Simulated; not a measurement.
# Tl4Zr2S6, r2SCAN: a self-consistent calculation at fixed positions

Program: an electronic-structure code (development build), plane waves with its own PAW datasets. The cell is a slab in vacuum. It was generated, and needn't be a real material.

## Input

Lengths are in Å, energies in eV and positions fractional. Keys for the starting density, mixing and convergence are left out.

```yaml
crystal:
  lattice:
    - [7.43924, 0.0, 0.0]
    - [0.044232, 3.827324, 0.0]
    - [0.0, 0.0, 20.529756]
  atoms:
    - { symbol: Tl, position: [0.010348, 0.175395, 0.127722] }
    - { symbol: Tl, position: [0.787557, 0.712287, 0.449224] }
    - { symbol: Tl, position: [0.656973, 0.141566, 0.299741] }
    - { symbol: Tl, position: [0.173777, 0.632926, 0.297956] }
    - { symbol: Zr, position: [0.263358, 0.148538, 0.451557] }
    - { symbol: Zr, position: [0.513212, 0.747279, 0.133932] }
    - { symbol: S, position: [0.985199, 0.141972, 0.391341] }
    - { symbol: S, position: [0.796829, 0.726211, 0.199769] }
    - { symbol: S, position: [0.400695, 0.245527, 0.182606] }
    - { symbol: S, position: [0.410848, 0.739835, 0.388688] }
    - { symbol: S, position: [0.6743, 0.249502, 0.052205] }
    - { symbol: S, position: [0.316705, 0.793061, 0.032659] }
kpoints:
  mp_grid: { grid: [3, 5, 1], shift: [0.0, 0.0, 0.0] }
magnetization:
  spin_polarized: false
scf:
  occupations: { method: fermi_dirac, width: 0.0214 }
  lower_state_search: "off"
hamiltonian:
  pseudopotentials: { kind: paw }
  xc: r2scan
basis:
  ecutwfc: 500
```

## Result

- Free energy: -59663.8444 eV per cell, -4971.9870 eV per atom (its zero depends on the PAW datasets)
- Energy extrapolated to zero smearing: -59663.8395 eV per cell
- Valence electrons: 112
- k-points at the start of the run: 8
- Spin: not polarised

Electrons near each atom are the smooth valence density's integral over a sphere (radii in Å: Tl 1.40, Zr 1.40, S 1.32). The spheres may overlap, only waves up to 11 Å⁻¹ are summed, and the values aren't ionic charges.

| Atom | Electrons |
|---|---|
| Tl 1 | 11.15 |
| Tl 2 | 11.28 |
| Tl 3 | 11.23 |
| Tl 4 | 11.25 |
| Zr 5 | 10.06 |
| Zr 6 | 10.17 |
| S 7 | 5.46 |
| S 8 | 5.35 |
| S 9 | 5.62 |
| S 10 | 5.50 |
| S 11 | 5.07 |
| S 12 | 5.02 |

Long-wave Fourier components of the smooth valence density, as the integral over the cell of the density times exp(-iG·r), in electrons:

| h k l | d, Å | Re | Im |
|---|---|---|---|
| 0 0 1 | 20.530 | -7.64 | -71.4 |
| 0 0 2 | 10.265 | 0.82 | 2.38 |
| 1 0 0 | 7.439 | -4.64 | -0.07 |
| 1 0 1 | 6.994 | -5.59 | 4.18 |
| 1 0 -1 | 6.994 | -7.51 | -1.89 |
| 0 0 3 | 6.843 | -8.37 | -28.7 |
| 1 0 2 | 6.023 | 4.20 | 2.27 |
| 1 0 -2 | 6.023 | -2.23 | -6.06 |
| 0 0 4 | 5.132 | -9.41 | 6.55 |
| 1 0 3 | 5.036 | -3.21 | -5.30 |
| 1 0 -3 | 5.036 | -0.94 | -2.31 |
| 1 0 4 | 4.224 | -3.60 | 3.41 |
| 1 0 -4 | 4.224 | -0.69 | -1.39 |
| 0 0 5 | 4.106 | -11.1 | -6.56 |

This state isn't known to be the ground state.
